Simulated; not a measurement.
# In4Bi2, a composed functional: a self-consistent calculation at fixed positions

Program: an electronic-structure code (development build), plane waves with its own PAW datasets. The cell matches entry 1527697 of the Crystallography Open Database, at 1.027 times its volume per atom.

## Input

Lengths are in Å, energies in eV and positions fractional. Keys for the starting density, mixing and convergence are left out.

```yaml
crystal:
  lattice:
    - [5.524739, 0.0, 0.0]
    - [-2.762369, 4.784569, 0.0]
    - [0.0, 0.0, 6.598209]
  atoms:
    - { symbol: In, position: [0.0, 0.0, 0.0] }
    - { symbol: In, position: [0.0, 0.0, 0.5] }
    - { symbol: In, position: [0.3333, 0.6667, 0.75] }
    - { symbol: In, position: [0.6666, 0.3333, 0.25] }
    - { symbol: Bi, position: [0.3333, 0.6667, 0.25] }
    - { symbol: Bi, position: [0.6666, 0.3333, 0.75] }
kpoints:
  mp_grid: { grid: [4, 4, 3], shift: [0.0, 0.0, 0.0] }
magnetization:
  spin_polarized: false
scf:
  occupations: { method: fermi_dirac }
  lower_state_search: "off"
hamiltonian:
  pseudopotentials: { kind: paw }
  xc: { exchange: { rpw86: 0.4, slater: 0.6 }, correlation: lyp }
basis:
  ecutwfc: 420
```

## Result

- Free energy: -46322.2932 eV per cell, -7720.3822 eV per atom (its zero depends on the PAW datasets)
- Energy extrapolated to zero smearing: -46322.2393 eV per cell
- Valence electrons: 82
- k-points at the start of the run: 14
- Spin: not polarised

Electrons near each atom are the smooth valence density's integral over a sphere (radii in Å: In 1.40, Bi 1.40). The spheres may overlap, only waves up to 11 Å⁻¹ are summed, and the values aren't ionic charges.

| Atom | Electrons |
|---|---|
| In 1 | 11.36 |
| In 2 | 11.36 |
| In 3 | 11.41 |
| In 4 | 11.41 |
| Bi 5 | 12.81 |
| Bi 6 | 12.81 |

Long-wave Fourier components of the smooth valence density, as its integral over the cell times exp(-iG·r), in electrons:

| h k l | d, Å | Re | Im |
|---|---|---|---|
| 0 1 0 | 4.785 | -1.19 | 0.00 |
| 1 0 0 | 4.785 | -1.20 | -0.01 |
| 1 -1 0 | 4.785 | -1.20 | -0.01 |
| 0 1 1 | 3.873 | 1.41 | 0.00 |
| 0 1 -1 | 3.873 | -1.41 | 0.00 |
| 1 0 1 | 3.873 | -1.41 | 0.00 |
| 1 0 -1 | 3.873 | 1.41 | 0.00 |
| 1 -1 1 | 3.873 | 1.41 | 0.00 |
| 1 -1 -1 | 3.873 | -1.41 | 0.00 |
| 0 0 2 | 3.299 | -17.3 | 0.00 |
| 1 1 0 | 2.762 | 42.2 | 0.01 |
| 1 -2 0 | 2.762 | 42.2 | 0.01 |
| 2 -1 0 | 2.762 | 42.2 | 0.02 |
| 0 1 2 | 2.716 | 27.5 | 0.00 |

This state isn't known to be the ground state.
